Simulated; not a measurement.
# Ir4Zr4, PBE: a self-consistent calculation at fixed positions

Program: an electronic-structure code (development build), plane waves with its own PAW datasets. The cell is a slab in vacuum. It was generated, and needn't be a real material.

## Input

Lengths are in Å, energies in eV and positions fractional. Keys for the starting density, mixing and convergence are left out.

```yaml
crystal:
  lattice:
    - [3.2208, 0.0, 0.0]
    - [0.003115, -3.260324, 0.0]
    - [0.0, 0.0, 20.489058]
  atoms:
    - { symbol: Ir, position: [0.000623, 0.947545, 0.033432] }
    - { symbol: Ir, position: [0.970845, 0.007741, 0.200317] }
    - { symbol: Ir, position: [0.97071, 0.954604, 0.344078] }
    - { symbol: Ir, position: [0.957569, 0.970863, 0.510347] }
    - { symbol: Zr, position: [0.510668, 0.516551, 0.11247] }
    - { symbol: Zr, position: [0.437361, 0.462287, 0.270341] }
    - { symbol: Zr, position: [0.465311, 0.390888, 0.438457] }
    - { symbol: Zr, position: [0.518154, 0.42941, 0.593045] }
kpoints:
  mp_grid: { grid: [6, 6, 1], shift: [0.5, 0.5, 0.0] }
magnetization:
  spin_polarized: false
scf:
  occupations: { method: fermi_dirac }
  lower_state_search: "off"
hamiltonian:
  pseudopotentials: { kind: paw }
  xc: pbe
basis:
  ecutwfc: 420
```

## Result

- Free energy: -64478.7488 eV per cell, -8059.8436 eV per atom (its zero depends on the PAW datasets)
- Energy extrapolated to zero smearing: -64478.5906 eV per cell
- Valence electrons: 116
- k-points at the start of the run: 18
- Spin: not polarised

Electrons near each atom are the smooth valence density's integral over a sphere (radii in Å: Ir 1.40, Zr 1.40). The spheres may overlap, only waves up to 11 Å⁻¹ are summed, and the values aren't ionic charges.

| Atom | Electrons |
|---|---|
| Ir 1 | 15.75 |
| Ir 2 | 16.19 |
| Ir 3 | 16.06 |
| Ir 4 | 16.21 |
| Zr 5 | 10.16 |
| Zr 6 | 10.46 |
| Zr 7 | 10.28 |
| Zr 8 | 10.05 |

Long-wave Fourier components of the smooth valence density, as its integral over the cell times exp(-iG·r), in electrons:

| h k l | d, Å | Re | Im |
|---|---|---|---|
| 0 0 1 | 20.489 | -17.8 | -49.6 |
| 0 0 2 | 10.245 | 14.9 | -13.8 |
| 0 0 3 | 6.830 | -3.80 | 1.37 |
| 0 0 4 | 5.122 | 10.6 | -15.5 |
| 0 0 5 | 4.098 | 2.95 | -3.68 |
| 0 0 6 | 3.415 | 8.03 | -11.9 |
| 0 1 0 | 3.260 | 18.3 | 0.17 |
| 1 0 0 | 3.221 | 17.1 | 3.97 |
| 0 1 1 | 3.220 | 3.64 | -4.58 |
| 0 1 -1 | 3.220 | 0.73 | 17.4 |
| 1 0 1 | 3.182 | 4.52 | -13.2 |
| 1 0 -1 | 3.182 | 4.15 | 9.20 |
| 0 1 2 | 3.107 | 5.96 | 5.80 |
| 0 1 -2 | 3.107 | 5.97 | -2.14 |

This state isn't known to be the ground state.
